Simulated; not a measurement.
# S2KSc, HSE06: a self-consistent calculation at fixed positions

Program: an electronic-structure code (development build), plane waves with its own PAW datasets. The cell is a known structure type with other elements put in, then strained and with its atoms displaced. It was generated, and needn't be a real material.

## Input

Lengths are in Å, energies in eV and positions fractional. Keys for the starting density, mixing and convergence are left out.

```yaml
crystal:
  lattice:
    - [3.825367, 0.021437, 0.027791]
    - [-1.894118, 3.29888, -0.079072]
    - [0.041802, -2.353114, 7.498494]
  atoms:
    - { symbol: S, position: [0.26246, 0.552356, 0.822289] }
    - { symbol: S, position: [0.718472, 0.470756, 0.176387] }
    - { symbol: K, position: [0.505085, 0.004498, 0.494148] }
    - { symbol: Sc, position: [0.991363, 0.991751, 0.997944] }
kpoints:
  mp_grid: { grid: [3, 4, 2], shift: [0, 0, 0] }
magnetization:
  spin_polarized: false
scf:
  occupations: { method: fermi_dirac }
hamiltonian:
  pseudopotentials: { kind: paw }
  xc: hse06
basis:
  ecutwfc: 420
```

## Result

The hybrid ran on the mesh above. Its free energy and density were then corrected to a 6×6×3 mesh, by adding the change that a PBE run showed between the two meshes.

- Free energy: -5487.3276 eV per cell, -1371.8319 eV per atom (its zero depends on the PAW datasets)
- Valence electrons: 32
- k-points at the start of the run: 14
- Spin: not polarised

Electrons near each atom are the smooth valence density's integral over a sphere (radii in Å: S 1.32, K 1.40, Sc 1.40). The spheres may overlap, only waves up to 11 Å⁻¹ are summed, and the values aren't ionic charges.

| Atom | Electrons |
|---|---|
| S 1 | 5.45 |
| S 2 | 5.45 |
| K 3 | 7.84 |
| Sc 4 | 9.52 |

Long-wave Fourier components of the smooth valence density, as its integral over the cell times exp(-iG·r), in electrons:

| h k l | d, Å | Re | Im |
|---|---|---|---|
| 0 0 1 | 7.450 | 6.61 | -0.15 |
| 0 0 2 | 3.725 | 8.66 | 0.59 |
| 0 1 -1 | 3.291 | -0.06 | 0.72 |
| 1 0 0 | 3.288 | 0.33 | 0.49 |
| 1 -1 0 | 3.244 | 0.46 | -0.07 |
| 1 0 -1 | 3.196 | 6.17 | -0.42 |
| 1 -1 1 | 3.188 | 6.26 | -0.51 |
| 0 1 0 | 3.138 | 6.08 | 0.61 |
| 0 1 -2 | 2.897 | 14.9 | -0.67 |
| 1 0 1 | 2.851 | 14.8 | 0.68 |
| 1 -1 -1 | 2.799 | 14.5 | 0.27 |
| 1 -1 2 | 2.694 | -1.94 | -0.61 |
| 1 0 -2 | 2.678 | -1.86 | 0.48 |
| 0 1 1 | 2.610 | -1.53 | 0.52 |

This state isn't known to be the ground state.
